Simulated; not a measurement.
# PIn, r2SCAN: a self-consistent calculation at fixed positions

Program: an electronic-structure code (development build), plane waves with its own PAW datasets. The cell is a known structure type with other elements put in, at an estimated volume. It was generated, and needn't be a real material.

## Input

Lengths are in Å, energies in eV and positions fractional. Keys for the starting density, mixing and convergence are left out.

```yaml
crystal:
  lattice:
    - [0.0, 2.836789, 2.836789]
    - [2.836789, 0.0, 2.836789]
    - [2.836789, 2.836789, 0.0]
  atoms:
    - { symbol: P, position: [0.0, 0.0, 0.0] }
    - { symbol: In, position: [0.5, 0.5, 0.5] }
kpoints:
  mp_grid: { grid: [6, 6, 6], shift: [0.0, 0.0, 0.0] }
magnetization:
  spin_polarized: false
scf:
  occupations: { method: gaussian, width: 0.0316 }
  lower_state_search: "off"
hamiltonian:
  pseudopotentials: { kind: paw }
  xc: r2scan
basis:
  ecutwfc: 500
```

## Result

- Free energy: -6371.0976 eV per cell, -3185.5488 eV per atom (its zero depends on the PAW datasets)
- Energy extrapolated to zero smearing: -6371.0964 eV per cell
- Valence electrons: 18
- k-points at the start of the run: 16
- Spin: not polarised

Electrons near each atom are the smooth valence density's integral over a sphere (radii in Å: P 1.39, In 1.40). The spheres may overlap, only waves up to 11 Å⁻¹ are summed, and the values aren't ionic charges.

| Atom | Electrons |
|---|---|
| P 1 | 4.33 |
| In 2 | 11.31 |

Long-wave Fourier components of the smooth valence density, as its integral over the cell times exp(-iG·r), in electrons:

| h k l | d, Å | Re | Im |
|---|---|---|---|
| 0 1 0 | 3.276 | -5.96 | 0.00 |
| 1 0 0 | 3.276 | -5.96 | 0.00 |
| 0 0 1 | 3.276 | -5.96 | 0.00 |
| 1 1 1 | 3.276 | -5.96 | 0.00 |
| 0 1 1 | 2.837 | 8.68 | 0.00 |
| 1 0 1 | 2.837 | 8.68 | 0.00 |
| 1 1 0 | 2.837 | 8.68 | 0.00 |
| 1 -1 0 | 2.006 | 5.07 | 0.00 |
| 0 1 -1 | 2.006 | 5.07 | 0.00 |
| 1 0 -1 | 2.006 | 5.07 | 0.00 |
| 1 2 1 | 2.006 | 5.07 | 0.00 |
| 2 1 1 | 2.006 | 5.07 | 0.00 |
| 1 1 2 | 2.006 | 5.07 | 0.00 |
| 0 2 1 | 1.711 | -3.80 | 0.00 |

This state isn't known to be the ground state.
